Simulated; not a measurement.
# NClCa2, r2SCAN: a self-consistent calculation at fixed positions

Program: an electronic-structure code (development build), plane waves with its own PAW datasets. The cell is a known structure type with other elements put in, then strained and with its atoms displaced. It was generated, and needn't be a real material.

## Input

Lengths are in Å, energies in eV and positions fractional. Keys for the starting density, mixing and convergence are left out.

```yaml
crystal:
  lattice:
    - [1.868041, 3.295737, -0.02269]
    - [-1.916157, 3.323517, -0.030685]
    - [0.03036, -2.261621, 6.83393]
  atoms:
    - { symbol: "N", position: [0.483746, 0.479105, 0.441552] }
    - { symbol: Cl, position: [0.973135, 0.9936, 0.02089] }
    - { symbol: Ca, position: [0.27949, 0.148164, 0.652573] }
    - { symbol: Ca, position: [0.77408, 0.808936, 0.362391] }
kpoints:
  mp_grid: { grid: [6, 6, 3], shift: [0.5, 0.5, 0.5] }
magnetization:
  spin_polarized: false
scf:
  occupations: { method: fermi_dirac, width: 0.0178 }
  lower_state_search: "off"
hamiltonian:
  pseudopotentials: { kind: paw }
  xc: r2scan
basis:
  ecutwfc: 500
```

## Result

- Free energy: -5116.9939 eV per cell, -1279.2485 eV per atom (its zero depends on the PAW datasets)
- Energy extrapolated to zero smearing: -5116.9939 eV per cell
- Valence electrons: 32
- k-points at the start of the run: 54
- Spin: not polarised

Electrons near each atom are the smooth valence density's integral over a sphere (radii in Å: N 1.02, Cl 1.28, Ca 1.40). The spheres may overlap, only waves up to 11 Å⁻¹ are summed, and the values aren't ionic charges.

| Atom | Electrons |
|---|---|
| N 1 | 4.81 |
| Cl 2 | 6.19 |
| Ca 3 | 8.47 |
| Ca 4 | 8.79 |

Long-wave Fourier components of the smooth valence density, as the integral over the cell of the density times exp(-iG·r), in electrons:

| h k l | d, Å | Re | Im |
|---|---|---|---|
| 0 0 1 | 6.815 | -8.87 | -2.18 |
| 0 0 2 | 3.408 | 4.12 | 1.95 |
| 1 1 -1 | 3.275 | 1.91 | 1.85 |
| 0 1 0 | 3.257 | 5.80 | 0.47 |
| 1 0 0 | 3.221 | -0.22 | 0.34 |
| 0 1 -1 | 3.156 | -3.96 | -2.31 |
| 1 1 0 | 3.134 | -2.97 | 2.00 |
| 1 0 -1 | 3.114 | -1.81 | 1.24 |
| 1 1 -2 | 2.798 | 13.0 | 0.28 |
| 0 1 1 | 2.761 | 10.1 | 1.60 |
| 1 0 1 | 2.746 | 14.2 | -0.21 |
| 0 1 -2 | 2.585 | 7.13 | 4.09 |
| 1 0 -2 | 2.557 | 9.54 | 2.11 |
| 1 1 1 | 2.552 | 9.06 | -2.12 |

This state isn't known to be the ground state.
